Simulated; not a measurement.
# Ru2CsSi2, a composed functional: a self-consistent calculation at fixed positions

Program: an electronic-structure code (development build), plane waves with its own PAW datasets. The cell is a slab in vacuum. It was generated, and needn't be a real material.

## Input

Lengths are in Å, energies in eV and positions fractional. Keys for the starting density, mixing and convergence are left out.

```yaml
crystal:
  lattice:
    - [4.429326, 0.0, 0.0]
    - [-2.290022, -5.508796, 0.0]
    - [0.0, 0.0, 12.720429]
  atoms:
    - { symbol: Ru, position: [0.338962, 0.737354, 0.242939] }
    - { symbol: Ru, position: [0.793034, 0.593568, 0.079847] }
    - { symbol: Cs, position: [0.084541, 0.151094, 0.160296] }
    - { symbol: Si, position: [0.721586, 0.509701, 0.288317] }
    - { symbol: Si, position: [0.399156, 0.811002, 0.047409] }
kpoints:
  mp_grid: { grid: [5, 3, 1], shift: [0.0, 0.5, 0.0] }
magnetization:
  spin_polarized: false
scf:
  occupations: { method: fermi_dirac }
  lower_state_search: "off"
hamiltonian:
  pseudopotentials: { kind: paw }
  xc: { exchange: { pbe: 0.79, rpw86: 0.21 }, correlation: pbe }
basis:
  ecutwfc: 420
```

## Result

- Free energy: -18728.1066 eV per cell, -3745.6213 eV per atom (its zero depends on the PAW datasets)
- Energy extrapolated to zero smearing: -18727.9822 eV per cell
- Valence electrons: 49
- k-points at the start of the run: 8
- Spin: not polarised

Electrons near each atom are the smooth valence density's integral over a sphere (radii in Å: Ru 1.40, Cs 1.40, Si 1.40). The spheres may overlap, only waves up to 11 Å⁻¹ are summed, and the values aren't ionic charges.

| Atom | Electrons |
|---|---|
| Ru 1 | 14.89 |
| Ru 2 | 14.88 |
| Cs 3 | 6.74 |
| Si 4 | 3.01 |
| Si 5 | 3.16 |

Long-wave Fourier components of the smooth valence density, as its integral over the cell times exp(-iG·r), in electrons:

| h k l | d, Å | Re | Im |
|---|---|---|---|
| 0 0 1 | 12.720 | 21.4 | -34.7 |
| 0 0 2 | 6.360 | -9.64 | -19.8 |
| 0 1 0 | 5.509 | -10.5 | 18.8 |
| 0 1 1 | 5.055 | 7.24 | 12.5 |
| 0 1 -1 | 5.055 | -19.8 | 1.06 |
| 0 0 3 | 4.240 | -3.42 | -0.78 |
| 0 1 2 | 4.164 | 1.21 | -0.57 |
| 0 1 -2 | 4.164 | -7.43 | -9.94 |
| 1 -1 0 | 4.129 | -2.71 | -3.15 |
| 1 0 0 | 4.090 | -0.90 | -0.30 |
| 1 -1 1 | 3.927 | 5.14 | -2.94 |
| 1 -1 -1 | 3.927 | 1.66 | -11.3 |
| 1 0 1 | 3.894 | -1.77 | 8.84 |
| 1 0 -1 | 3.894 | 8.21 | 4.60 |

This state isn't known to be the ground state.
